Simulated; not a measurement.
# FeSnF6, HSE06: a self-consistent calculation at fixed positions

Program: an electronic-structure code (development build), plane waves with its own PAW datasets. The cell is a known structure type with other elements put in, then strained and with its atoms displaced. It was generated, and needn't be a real material.

## Input

Lengths are in Å, energies in eV and positions fractional. Keys for the starting density, mixing and convergence are left out.

```yaml
crystal:
  lattice:
    - [2.571988, 4.469519, 0.035117]
    - [-2.551957, 4.457954, -0.068386]
    - [-2.466468, 1.465022, 4.661332]
  atoms:
    - { symbol: Fe, position: [0.511486, 0.007353, 0.491007] }
    - { symbol: Sn, position: [0.001212, 0.977918, 0.990457] }
    - { symbol: F, position: [0.442924, 0.620523, 0.240278] }
    - { symbol: F, position: [0.019496, 0.181099, 0.245356] }
    - { symbol: F, position: [0.794502, 0.780824, 0.239213] }
    - { symbol: F, position: [0.591639, 0.439709, 0.731543] }
    - { symbol: F, position: [0.952326, 0.843185, 0.736052] }
    - { symbol: F, position: [0.197952, 0.23196, 0.719386] }
kpoints:
  mp_grid: { grid: [3, 3, 2], shift: [0, 0, 0] }
magnetization:
  spin_polarized: false
scf:
  occupations: { method: fermi_dirac }
hamiltonian:
  pseudopotentials: { kind: paw }
  xc: hse06
basis:
  ecutwfc: 420
```

## Result

The hybrid ran on the mesh above. Its free energy and density were then corrected to a 4×5×4 mesh, by adding the change that a PBE run showed between the two meshes.

- Free energy: -15353.9479 eV per cell, -1919.2435 eV per atom (its zero depends on the PAW datasets)
- Valence electrons: 72
- k-points at the start of the run: 10
- Spin: not polarised

Electrons near each atom are the smooth valence density's integral over a sphere (radii in Å: Fe 1.40, Sn 1.40, F 0.96). The spheres may overlap, only waves up to 11 Å⁻¹ are summed, and the values aren't ionic charges.

| Atom | Electrons |
|---|---|
| Fe 1 | 14.58 |
| Sn 2 | 12.68 |
| F 3 | 6.71 |
| F 4 | 6.70 |
| F 5 | 6.75 |
| F 6 | 6.72 |
| F 7 | 6.79 |
| F 8 | 6.71 |

Long-wave Fourier components of the smooth valence density, as its integral over the cell times exp(-iG·r), in electrons:

| h k l | d, Å | Re | Im |
|---|---|---|---|
| 0 0 1 | 4.716 | -4.41 | -0.28 |
| 1 0 0 | 4.284 | 1.90 | 3.23 |
| 1 1 0 | 4.266 | 1.41 | -0.70 |
| 0 1 1 | 4.185 | 4.91 | 2.36 |
| 0 1 0 | 3.822 | 19.4 | 2.07 |
| 1 1 1 | 3.762 | 14.2 | 1.10 |
| 1 0 -1 | 3.716 | 17.5 | -1.93 |
| 1 0 1 | 2.812 | 21.1 | 1.45 |
| 1 1 -1 | 2.782 | 24.8 | -1.48 |
| 0 1 2 | 2.715 | 18.8 | 1.68 |
| 2 1 0 | 2.578 | 2.48 | 2.64 |
| 1 2 1 | 2.568 | 8.07 | -1.81 |
| 1 -1 -1 | 2.561 | 1.65 | -3.13 |
| 0 1 -1 | 2.427 | -9.30 | 3.47 |

This state isn't known to be the ground state.
